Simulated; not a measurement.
# BaCsCo2O5, a composed functional: a self-consistent calculation at fixed positions

Program: an electronic-structure code (development build), plane waves with its own PAW datasets. The cell is a known structure type with other elements put in, at an estimated volume. It was generated, and needn't be a real material.

## Input

Lengths are in Å, energies in eV and positions fractional. Keys for the starting density, mixing and convergence are left out.

```yaml
crystal:
  lattice:
    - [4.086523, 0.0, 0.0]
    - [0.0, 4.086523, 0.0]
    - [0.0, 0.0, 7.876874]
  atoms:
    - { symbol: Ba, position: [0.0, 0.0, 0.0] }
    - { symbol: Cs, position: [0.0, 0.0, 0.5] }
    - { symbol: Co, position: [0.5, 0.5, 0.2593] }
    - { symbol: Co, position: [0.5, 0.5, 0.7407] }
    - { symbol: O, position: [0.5, 0.5, 0.0] }
    - { symbol: O, position: [0.0, 0.5, 0.3122] }
    - { symbol: O, position: [0.5, 0.0, 0.3122] }
    - { symbol: O, position: [0.0, 0.5, 0.6878] }
    - { symbol: O, position: [0.5, 0.0, 0.6878] }
kpoints:
  mp_grid: { grid: [5, 5, 3], shift: [0.5, 0.5, 0.0] }
magnetization:
  spin_polarized: false
scf:
  occupations: { method: methfessel_paxton, width: 0.1023 }
  lower_state_search: "off"
hamiltonian:
  pseudopotentials: { kind: paw }
  xc:
    exchange: { pbe: { weight: 1.0, kappa: 0.474, mu: 0.2761 } }
    correlation: pbesol
basis:
  ecutwfc: 420
```

## Result

- Free energy: -24844.4204 eV per cell, -2760.4912 eV per atom (its zero depends on the PAW datasets)
- Energy extrapolated to zero smearing: -24844.4208 eV per cell
- Valence electrons: 83
- k-points at the start of the run: 12
- Spin: not polarised

Electrons near each atom are the smooth valence density's integral over a sphere (radii in Å: Ba 1.40, Cs 1.40, Co 1.39, O 0.95). The spheres may overlap, only waves up to 11 Å⁻¹ are summed, and the values aren't ionic charges.

| Atom | Electrons |
|---|---|
| Ba 1 | 7.30 |
| Cs 2 | 6.81 |
| Co 3 | 16.51 |
| Co 4 | 16.51 |
| O 5 | 5.54 |
| O 6 | 5.50 |
| O 7 | 5.50 |
| O 8 | 5.50 |
| O 9 | 5.50 |

Long-wave Fourier components of the smooth valence density, as its integral over the cell times exp(-iG·r), in electrons:

| h k l | d, Å | Re | Im |
|---|---|---|---|
| 0 0 1 | 7.877 | -4.21 | 0.00 |
| 0 1 0 | 4.087 | -23.1 | 0.00 |
| 1 0 0 | 4.087 | -23.1 | 0.00 |
| 0 0 2 | 3.938 | -27.2 | 0.00 |
| 0 1 1 | 3.627 | -3.06 | 0.00 |
| 0 1 -1 | 3.627 | -3.06 | 0.00 |
| 1 0 1 | 3.627 | -3.06 | 0.00 |
| 1 0 -1 | 3.627 | -3.06 | 0.00 |
| 1 1 0 | 2.890 | 17.3 | 0.00 |
| 1 -1 0 | 2.890 | 17.3 | 0.00 |
| 0 1 2 | 2.836 | 25.4 | 0.00 |
| 0 1 -2 | 2.836 | 25.4 | 0.00 |
| 1 0 2 | 2.836 | 25.4 | 0.00 |
| 1 0 -2 | 2.836 | 25.4 | 0.00 |

This state isn't known to be the ground state.
